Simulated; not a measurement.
# Pb2F2Br2, r2SCAN: a self-consistent calculation at fixed positions

Program: an electronic-structure code (development build), plane waves with its own PAW datasets. The cell is strained, with displaced atoms. It was generated, and needn't be a real material.

## Input

Lengths are in Å, energies in eV and positions fractional. Keys for the starting density, mixing and convergence are left out.

```yaml
crystal:
  lattice:
    - [4.226951, -0.097685, -0.039766]
    - [-0.097685, 4.314536, 0.069257]
    - [-0.072207, 0.125756, 7.397549]
  atoms:
    - { symbol: Pb, position: [0.99911, 0.493595, 0.208787] }
    - { symbol: Pb, position: [0.501902, 0.001705, 0.786911] }
    - { symbol: F, position: [0.017311, 0.998701, 0.030995] }
    - { symbol: F, position: [0.515327, 0.530704, 0.016966] }
    - { symbol: Br, position: [0.013267, 0.467736, 0.646391] }
    - { symbol: Br, position: [0.45791, 0.958205, 0.337708] }
kpoints:
  mp_grid: { grid: [4, 4, 3], shift: [0.0, 0.5, 0.5] }
magnetization:
  spin_polarized: false
scf:
  occupations: { method: fermi_dirac }
  lower_state_search: "off"
hamiltonian:
  pseudopotentials: { kind: paw }
  xc: r2scan
total_charge: -2
basis:
  ecutwfc: 500
```

## Result

- Free energy: -31033.0483 eV per cell, -5172.1747 eV per atom (its zero depends on the PAW datasets)
- Energy extrapolated to zero smearing: -31033.0000 eV per cell
- Valence electrons: 58
- k-points at the start of the run: 24
- Spin: not polarised

Electrons near each atom are the smooth valence density's integral over a sphere (radii in Å: Pb 1.40, F 0.96, Br 1.40). The spheres may overlap, only waves up to 11 Å⁻¹ are summed, and the values aren't ionic charges.

| Atom | Electrons |
|---|---|
| Pb 1 | 12.00 |
| Pb 2 | 12.03 |
| F 3 | 6.73 |
| F 4 | 6.73 |
| Br 5 | 6.23 |
| Br 6 | 6.26 |

Long-wave Fourier components of the smooth valence density, as its integral over the cell times exp(-iG·r), in electrons:

| h k l | d, Å | Re | Im |
|---|---|---|---|
| 0 0 1 | 7.394 | 12.5 | -2.22 |
| 0 1 0 | 4.309 | 0.12 | 1.01 |
| 1 0 0 | 4.223 | 0.07 | -1.46 |
| 0 1 1 | 3.777 | 1.56 | 11.7 |
| 0 0 2 | 3.697 | -7.21 | -4.24 |
| 1 0 -1 | 3.696 | 0.49 | 12.2 |
| 0 1 -1 | 3.672 | -1.19 | -9.55 |
| 1 0 1 | 3.639 | -0.98 | -10.8 |
| 1 -1 0 | 3.087 | -10.2 | 1.03 |
| 1 1 0 | 2.950 | -9.25 | -4.06 |
| 1 -1 -1 | 2.886 | 10.6 | 0.84 |
| 0 1 2 | 2.852 | -1.77 | 11.6 |
| 1 -1 1 | 2.812 | 9.52 | -1.83 |
| 1 0 -2 | 2.807 | 0.08 | 12.2 |

This state isn't known to be the ground state.
